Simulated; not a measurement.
# BaThO3, r2SCAN: a self-consistent calculation at fixed positions

Program: an electronic-structure code (development build), plane waves with its own PAW datasets. The cell matches entry 1010407 of the Crystallography Open Database, at 1.003 times its volume per atom.

## Input

Lengths are in Å, energies in eV and positions fractional. Keys for the starting density, mixing and convergence are left out.

```yaml
crystal:
  lattice:
    - [4.48402, 0.0, 0.0]
    - [0.0, 4.48402, 0.0]
    - [0.0, 0.0, 4.48402]
  atoms:
    - { symbol: Ba, position: [0.0, 0.0, 0.0] }
    - { symbol: Th, position: [0.5, 0.5, 0.5] }
    - { symbol: O, position: [0.5, 0.5, 0.0] }
    - { symbol: O, position: [0.0, 0.5, 0.5] }
    - { symbol: O, position: [0.5, 0.0, 0.5] }
kpoints:
  mp_grid: { grid: [4, 4, 4], shift: [0.0, 0.0, 0.0] }
magnetization:
  spin_polarized: false
scf:
  occupations: { method: fermi_dirac, width: 0.0211 }
  lower_state_search: "off"
hamiltonian:
  pseudopotentials: { kind: paw }
  xc: r2scan
basis:
  ecutwfc: 500
```

## Result

- Free energy: -20924.4651 eV per cell, -4184.8930 eV per atom (its zero depends on the PAW datasets)
- Energy extrapolated to zero smearing: -20924.4651 eV per cell
- Valence electrons: 40
- k-points at the start of the run: 10
- Spin: not polarised

Electrons near each atom are the smooth valence density's integral over a sphere (radii in Å: Ba 1.40, Th 1.40, O 0.95). The spheres may overlap, only waves up to 11 Å⁻¹ are summed, and the values aren't ionic charges.

| Atom | Electrons |
|---|---|
| Ba 1 | 7.28 |
| Th 2 | 8.95 |
| O 3 | 5.75 |
| O 4 | 5.75 |
| O 5 | 5.75 |

Long-wave Fourier components of the smooth valence density, as its integral over the cell times exp(-iG·r), in electrons:

| h k l | d, Å | Re | Im |
|---|---|---|---|
| 0 0 1 | 4.484 | -6.68 | 0.00 |
| 0 1 0 | 4.484 | -6.68 | 0.00 |
| 1 0 0 | 4.484 | -6.68 | 0.00 |
| 0 1 1 | 3.171 | 3.36 | 0.00 |
| 0 1 -1 | 3.171 | 3.36 | 0.00 |
| 1 0 1 | 3.171 | 3.36 | 0.00 |
| 1 0 -1 | 3.171 | 3.36 | 0.00 |
| 1 1 0 | 3.171 | 3.36 | 0.00 |
| 1 -1 0 | 3.171 | 3.36 | 0.00 |
| 1 1 1 | 2.589 | 12.0 | 0.00 |
| 1 1 -1 | 2.589 | 12.0 | 0.00 |
| 1 -1 1 | 2.589 | 12.0 | 0.00 |
| 1 -1 -1 | 2.589 | 12.0 | 0.00 |
| 0 0 2 | 2.242 | 14.1 | 0.00 |

This state isn't known to be the ground state.
